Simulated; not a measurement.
# Be3F6, a composed functional: a self-consistent calculation at fixed positions

Program: an electronic-structure code (development build), plane waves with its own PAW datasets. The cell is a known structure type with other elements put in, at an estimated volume, with no exact symmetry. It was generated, and needn't be a real material.

## Input

Lengths are in Å, energies in eV and positions fractional. Keys for the starting density, mixing and convergence are left out.

```yaml
crystal:
  lattice:
    - [2.49320582, 4.24234845, 0.04955836]
    - [-2.360119, 4.16551061, 0.00469891]
    - [0.0492537, 0.03439483, 5.41092018]
  atoms:
    - { symbol: Be, position: [0.503533, 0.502189, 0.989365] }
    - { symbol: Be, position: [0.527574, 0.989486, 0.321476] }
    - { symbol: Be, position: [0.983185, 0.489127, 0.644038] }
    - { symbol: F, position: [0.188903, 0.212716, 0.501091] }
    - { symbol: F, position: [0.805488, 0.409109, 0.830976] }
    - { symbol: F, position: [0.590296, 0.175547, 0.18] }
    - { symbol: F, position: [0.790265, 0.794226, 0.49903] }
    - { symbol: F, position: [0.189346, 0.600167, 0.85188] }
    - { symbol: F, position: [0.417052, 0.804218, 0.180668] }
kpoints:
  mp_grid: { grid: [4, 4, 4], shift: [0.5, 0.0, 0.0] }
magnetization:
  spin_polarized: false
scf:
  occupations: { method: fermi_dirac }
  lower_state_search: "off"
hamiltonian:
  pseudopotentials: { kind: paw }
  xc:
    exchange: { pbe: { weight: 1.0, kappa: 0.747, mu: 0.1525 } }
    correlation: lda
basis:
  ecutwfc: 420
```

## Result

- Free energy: -5160.5860 eV per cell, -573.3984 eV per atom (its zero depends on the PAW datasets)
- Energy extrapolated to zero smearing: -5160.5860 eV per cell
- Valence electrons: 48
- k-points at the start of the run: 32
- Spin: not polarised

Electrons near each atom are the smooth valence density's integral over a sphere (radii in Å: Be 1.31, F 0.96). The spheres may overlap, only waves up to 11 Å⁻¹ are summed, and the values aren't ionic charges.

| Atom | Electrons |
|---|---|
| Be 1 | 4.38 |
| Be 2 | 7.27 |
| Be 3 | 6.28 |
| F 4 | 6.85 |
| F 5 | 6.85 |
| F 6 | 6.88 |
| F 7 | 6.86 |
| F 8 | 6.78 |
| F 9 | 6.84 |

Long-wave Fourier components of the smooth valence density, as its integral over the cell times exp(-iG·r), in electrons:

| h k l | d, Å | Re | Im |
|---|---|---|---|
| 0 0 1 | 5.410 | -0.53 | -0.95 |
| 1 0 0 | 4.260 | -3.08 | 0.76 |
| 1 1 0 | 4.202 | -6.67 | -0.50 |
| 0 1 0 | 4.145 | -2.95 | 0.57 |
| 1 0 1 | 3.383 | -6.35 | 12.7 |
| 1 1 1 | 3.339 | 13.6 | 2.05 |
| 1 0 -1 | 3.311 | -6.07 | -14.1 |
| 0 1 -1 | 3.305 | -6.96 | 13.8 |
| 1 1 -1 | 3.299 | 12.2 | 0.17 |
| 0 1 1 | 3.276 | -6.11 | -12.3 |
| 0 0 2 | 2.705 | -0.50 | 1.38 |
| 2 1 0 | 2.460 | -4.17 | -1.09 |
| 1 -1 0 | 2.425 | -6.30 | 1.27 |
| 1 2 0 | 2.393 | -5.07 | 1.26 |

This state isn't known to be the ground state.
